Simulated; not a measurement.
# Ca2CuO3, r2SCAN: a self-consistent calculation at fixed positions

Program: an electronic-structure code (development build), plane waves with its own PAW datasets. The cell is strained, with displaced atoms. It was generated, and needn't be a real material.

## Input

Lengths are in Å, energies in eV and positions fractional. Keys for the starting density, mixing and convergence are left out.

```yaml
crystal:
  lattice:
    - [0.015997, 0.00719, 3.199122]
    - [0.00304, -3.691765, -0.008337]
    - [5.941064, 1.837365, -1.565354]
  atoms:
    - { symbol: Ca, position: [0.702899, 0.132665, 0.306611] }
    - { symbol: Ca, position: [0.366785, 0.860247, 0.669822] }
    - { symbol: Cu, position: [0.009459, 0.486341, 0.01378], spin: 1.0 }
    - { symbol: O, position: [0.891766, 0.277389, 0.662292] }
    - { symbol: O, position: [0.21978, 0.664459, 0.352212] }
    - { symbol: O, position: [0.987539, 0.027016, 0.966257] }
kpoints:
  mp_grid: { grid: [6, 5, 3], shift: [0.5, 0.5, 0.0] }
magnetization:
  spin_polarized: true
scf:
  occupations: { method: fermi_dirac }
hamiltonian:
  pseudopotentials: { kind: paw }
  xc: r2scan
basis:
  ecutwfc: 500
```

## Result

- Free energy: -11984.5875 eV per cell, -1997.4313 eV per atom (its zero depends on the PAW datasets)
- Energy extrapolated to zero smearing: -11984.5665 eV per cell
- Valence electrons: 57
- k-points at the start of the run: 45
- Spin: collinear
- Total spin moment of the cell: about 0.1 μB

Electrons near each atom are the smooth valence density's integral over a sphere (radii in Å: Ca 1.40, Cu 1.40, O 0.95). The spheres may overlap, only waves up to 11 Å⁻¹ are summed, and the values aren't ionic charges. The spin moments are the program's own, from other spheres that don't overlap.

| Atom | Electrons | Spin moment, μB |
|---|---|---|
| Ca 1 | 8.73 | 0.00 |
| Ca 2 | 9.17 | 0.00 |
| Cu 3 | 19.64 | 0.08 |
| O 4 | 5.73 | 0.03 |
| O 5 | 5.79 | 0.02 |
| O 6 | 5.86 | 0.02 |

Long-wave Fourier components of the smooth valence density, as its integral over the cell times exp(-iG·r), in electrons:

| h k l | d, Å | Re | Im |
|---|---|---|---|
| 0 0 1 | 5.950 | 9.64 | -0.46 |
| 0 1 0 | 3.528 | -5.42 | -2.56 |
| 0 1 -1 | 3.524 | -10.9 | -6.13 |
| 1 0 0 | 3.097 | 18.1 | -0.93 |
| 1 0 -1 | 3.082 | 16.4 | 0.62 |
| 0 0 2 | 2.975 | 7.71 | -1.52 |
| 0 1 1 | 2.705 | -11.2 | 0.41 |
| 0 1 -2 | 2.700 | -11.9 | -2.34 |
| 1 0 1 | 2.502 | 19.0 | 0.84 |
| 1 0 -2 | 2.478 | 17.9 | -1.12 |
| 1 -1 0 | 2.423 | -24.5 | 8.82 |
| 1 1 -1 | 2.412 | -25.6 | 0.81 |
| 1 -1 1 | 2.249 | -1.57 | 2.01 |
| 1 1 0 | 2.242 | -1.70 | -1.92 |

This state isn't known to be the ground state.
